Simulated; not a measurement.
# Sr4H8, PBE: a self-consistent calculation at fixed positions

Program: an electronic-structure code (development build), plane waves with its own PAW datasets. The cell is a slab in vacuum. It was generated, and needn't be a real material.

## Input

Lengths are in Å, energies in eV and positions fractional. Keys for the starting density, mixing and convergence are left out.

```yaml
crystal:
  lattice:
    - [6.287792, 0.0, 0.0]
    - [0.004827, 8.247979, 0.0]
    - [0.0, 0.0, 15.566512]
  atoms:
    - { symbol: Sr, position: [0.241249, 0.154064, 0.166339] }
    - { symbol: Sr, position: [0.751494, 0.060603, 0.050522] }
    - { symbol: Sr, position: [0.250304, 0.651694, 0.174657] }
    - { symbol: Sr, position: [0.736005, 0.559108, 0.053506] }
    - { symbol: H, position: [0.258969, 0.603548, 0.031433] }
    - { symbol: H, position: [0.759561, 0.606913, 0.18136] }
    - { symbol: H, position: [0.267408, 0.118854, 0.039066] }
    - { symbol: H, position: [0.741426, 0.107065, 0.178011] }
    - { symbol: H, position: [0.997872, 0.369817, 0.107387] }
    - { symbol: H, position: [0.995961, 0.855304, 0.112212] }
    - { symbol: H, position: [0.496932, 0.873424, 0.114118] }
    - { symbol: H, position: [0.512105, 0.346828, 0.107623] }
kpoints:
  mp_grid: { grid: [3, 3, 1], shift: [0.0, 0.5, 0.0] }
magnetization:
  spin_polarized: false
scf:
  occupations: { method: fermi_dirac }
  lower_state_search: "off"
hamiltonian:
  pseudopotentials: { kind: paw }
  xc: pbe
basis:
  ecutwfc: 420
```

## Result

- Free energy: -14302.3503 eV per cell, -1191.8625 eV per atom (its zero depends on the PAW datasets)
- Energy extrapolated to zero smearing: -14302.3492 eV per cell
- Valence electrons: 48
- k-points at the start of the run: 5
- Spin: not polarised

Electrons near each atom are the smooth valence density's integral over a sphere (radii in Å: Sr 1.40, H 0.66). The spheres may overlap, only waves up to 11 Å⁻¹ are summed, and the values aren't ionic charges.

| Atom | Electrons |
|---|---|
| Sr 1 | 8.05 |
| Sr 2 | 8.06 |
| Sr 3 | 7.99 |
| Sr 4 | 8.06 |
| H 5 | 0.60 |
| H 6 | 0.64 |
| H 7 | 0.64 |
| H 8 | 0.64 |
| H 9 | 0.61 |
| H 10 | 0.61 |
| H 11 | 0.61 |
| H 12 | 0.61 |

Long-wave Fourier components of the smooth valence density, as the integral over the cell of the density times exp(-iG·r), in electrons:

| h k l | d, Å | Re | Im |
|---|---|---|---|
| 0 0 1 | 15.566 | 33.5 | -28.0 |
| 0 1 0 | 8.248 | -0.12 | -0.31 |
| 0 0 2 | 7.783 | 5.77 | -31.9 |
| 0 1 1 | 7.288 | 0.21 | -0.37 |
| 0 1 -1 | 7.288 | 0.05 | -0.81 |
| 1 0 0 | 6.288 | -0.39 | 0.10 |
| 1 0 1 | 5.830 | -6.83 | 5.38 |
| 1 0 -1 | 5.830 | 5.74 | 5.59 |
| 0 1 2 | 5.661 | -0.11 | -0.89 |
| 0 1 -2 | 5.661 | 0.88 | -0.70 |
| 0 0 3 | 5.189 | -8.96 | -15.7 |
| 1 1 0 | 5.002 | 0.54 | -0.21 |
| 1 -1 0 | 4.999 | 0.52 | 0.38 |
| 1 0 2 | 4.891 | -3.04 | 14.6 |

This state isn't known to be the ground state.
